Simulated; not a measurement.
# Ni2Pt2, r2SCAN: a self-consistent calculation at fixed positions

Program: an electronic-structure code (development build), plane waves with its own PAW datasets. The cell is a known structure type with other elements put in, at an estimated volume. It was generated, and needn't be a real material.

## Input

Lengths are in Å, energies in eV and positions fractional. Keys for the starting density, mixing and convergence are left out.

```yaml
crystal:
  lattice:
    - [3.85779, 0.0, 0.0]
    - [0.0, 3.85779, 0.0]
    - [0.0, 0.0, 3.70845]
  atoms:
    - { symbol: Ni, position: [0.0, 0.5, 0.5] }
    - { symbol: Ni, position: [0.5, 0.0, 0.5] }
    - { symbol: Pt, position: [0.0, 0.0, 0.0] }
    - { symbol: Pt, position: [0.5, 0.5, 0.0] }
kpoints:
  mp_grid: { grid: [5, 5, 5], shift: [0.0, 0.0, 0.0] }
magnetization:
  spin_polarized: false
scf:
  occupations: { method: fermi_dirac }
  lower_state_search: "off"
hamiltonian:
  pseudopotentials: { kind: paw }
  xc: r2scan
basis:
  ecutwfc: 500
```

## Result

- Free energy: -36764.3399 eV per cell, -9191.0850 eV per atom (its zero depends on the PAW datasets)
- Energy extrapolated to zero smearing: -36764.2050 eV per cell
- Valence electrons: 72
- k-points at the start of the run: 18
- Spin: not polarised

Electrons near each atom are the smooth valence density's integral over a sphere (radii in Å: Ni 1.38, Pt 1.40). The spheres may overlap, only waves up to 11 Å⁻¹ are summed, and the values aren't ionic charges.

| Atom | Electrons |
|---|---|
| Ni 1 | 17.65 |
| Ni 2 | 17.65 |
| Pt 3 | 17.14 |
| Pt 4 | 17.14 |

Long-wave Fourier components of the smooth valence density, as its integral over the cell times exp(-iG·r), in electrons:

| h k l | d, Å | Re | Im |
|---|---|---|---|
| 0 0 1 | 3.708 | -4.12 | 0.00 |
| 1 1 0 | 2.728 | -6.18 | 0.00 |
| 1 -1 0 | 2.728 | -6.18 | 0.00 |
| 1 1 1 | 2.197 | 37.4 | 0.00 |
| 1 1 -1 | 2.197 | 37.4 | 0.00 |
| 1 -1 1 | 2.197 | 37.4 | 0.00 |
| 1 -1 -1 | 2.197 | 37.4 | 0.00 |
| 0 2 0 | 1.929 | 32.3 | 0.00 |
| 2 0 0 | 1.929 | 32.3 | 0.00 |
| 0 0 2 | 1.854 | 30.7 | 0.00 |
| 0 2 1 | 1.711 | -8.86 | 0.00 |
| 0 2 -1 | 1.711 | -8.86 | 0.00 |
| 2 0 1 | 1.711 | -8.86 | 0.00 |
| 2 0 -1 | 1.711 | -8.86 | 0.00 |

This state isn't known to be the ground state.
